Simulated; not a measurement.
# Yb4Au6Sn4, r2SCAN: a self-consistent calculation at fixed positions

Program: an electronic-structure code (development build), plane waves with its own PAW datasets. The cell is strained, with displaced atoms. It was generated, and needn't be a real material.

## Input

Lengths are in Å, energies in eV and positions fractional. Keys for the starting density, mixing and convergence are left out.

```yaml
crystal:
  lattice:
    - [4.884971, 0.058171, -0.013677]
    - [-2.392108, 4.210499, 0.016082]
    - [-2.470532, 1.419102, 15.880204]
  atoms:
    - { symbol: Yb, position: [0.430693, 0.580672, 0.268507] }
    - { symbol: Yb, position: [0.575149, 0.432247, 0.733439] }
    - { symbol: Yb, position: [0.503587, 0.503666, 0.499685] }
    - { symbol: Yb, position: [0.997767, 0.99719, 0.001515] }
    - { symbol: Au, position: [0.068632, 0.926137, 0.196234] }
    - { symbol: Au, position: [0.934209, 0.057128, 0.807813] }
    - { symbol: Au, position: [0.211201, 0.797605, 0.607339] }
    - { symbol: Au, position: [0.794344, 0.192979, 0.393147] }
    - { symbol: Au, position: [0.354259, 0.641487, 0.068205] }
    - { symbol: Au, position: [0.639931, 0.350527, 0.929642] }
    - { symbol: Sn, position: [0.127876, 0.878471, 0.378201] }
    - { symbol: Sn, position: [0.870714, 0.125673, 0.622396] }
    - { symbol: Sn, position: [0.296068, 0.701894, 0.876822] }
    - { symbol: Sn, position: [0.701211, 0.2755, 0.12691] }
kpoints:
  mp_grid: { grid: [4, 4, 2], shift: [0.5, 0.0, 0.5] }
magnetization:
  spin_polarized: false
scf:
  occupations: { method: fermi_dirac, width: 0.1205 }
  lower_state_search: standard
hamiltonian:
  pseudopotentials: { kind: paw }
  xc: r2scan
basis:
  ecutwfc: 500
```

## Result

- Free energy: -158369.4747 eV per cell, -11312.1053 eV per atom (its zero depends on the PAW datasets)
- Energy extrapolated to zero smearing: -158369.1682 eV per cell
- Valence electrons: 266
- k-points at the start of the run: 16
- Spin: not polarised

Electrons near each atom are the smooth valence density's integral over a sphere (radii in Å: Yb 1.40, Au 1.40, Sn 1.40). The spheres may overlap, only waves up to 11 Å⁻¹ are summed, and the values aren't ionic charges.

| Atom | Electrons |
|---|---|
| Yb 1 | 21.98 |
| Yb 2 | 21.97 |
| Yb 3 | 21.94 |
| Yb 4 | 22.05 |
| Au 5 | 17.90 |
| Au 6 | 17.89 |
| Au 7 | 17.86 |
| Au 8 | 17.86 |
| Au 9 | 17.90 |
| Au 10 | 17.90 |
| Sn 11 | 12.31 |
| Sn 12 | 12.29 |
| Sn 13 | 12.20 |
| Sn 14 | 12.19 |

Long-wave Fourier components of the smooth valence density, as its integral over the cell times exp(-iG·r), in electrons:

| h k l | d, Å | Re | Im |
|---|---|---|---|
| 0 0 1 | 15.870 | 11.9 | -0.32 |
| 0 0 2 | 7.935 | 5.65 | 1.16 |
| 0 0 3 | 5.290 | 7.01 | 0.69 |
| 1 0 0 | 4.258 | -10.2 | 0.65 |
| 0 1 0 | 4.220 | -5.74 | 2.92 |
| 1 0 -1 | 4.211 | 30.9 | -0.27 |
| 0 1 1 | 4.176 | 30.4 | -2.35 |
| 1 -1 -1 | 4.175 | -5.83 | -1.74 |
| 1 -1 0 | 4.120 | 31.9 | 1.54 |
| 1 0 1 | 4.021 | -1.97 | -0.89 |
| 0 1 -1 | 3.987 | -2.54 | 1.29 |
| 0 0 4 | 3.967 | 6.13 | -0.54 |
| 1 -1 -2 | 3.960 | -4.45 | -1.01 |
| 1 0 -2 | 3.905 | 18.2 | -0.37 |

This state isn't known to be the ground state.
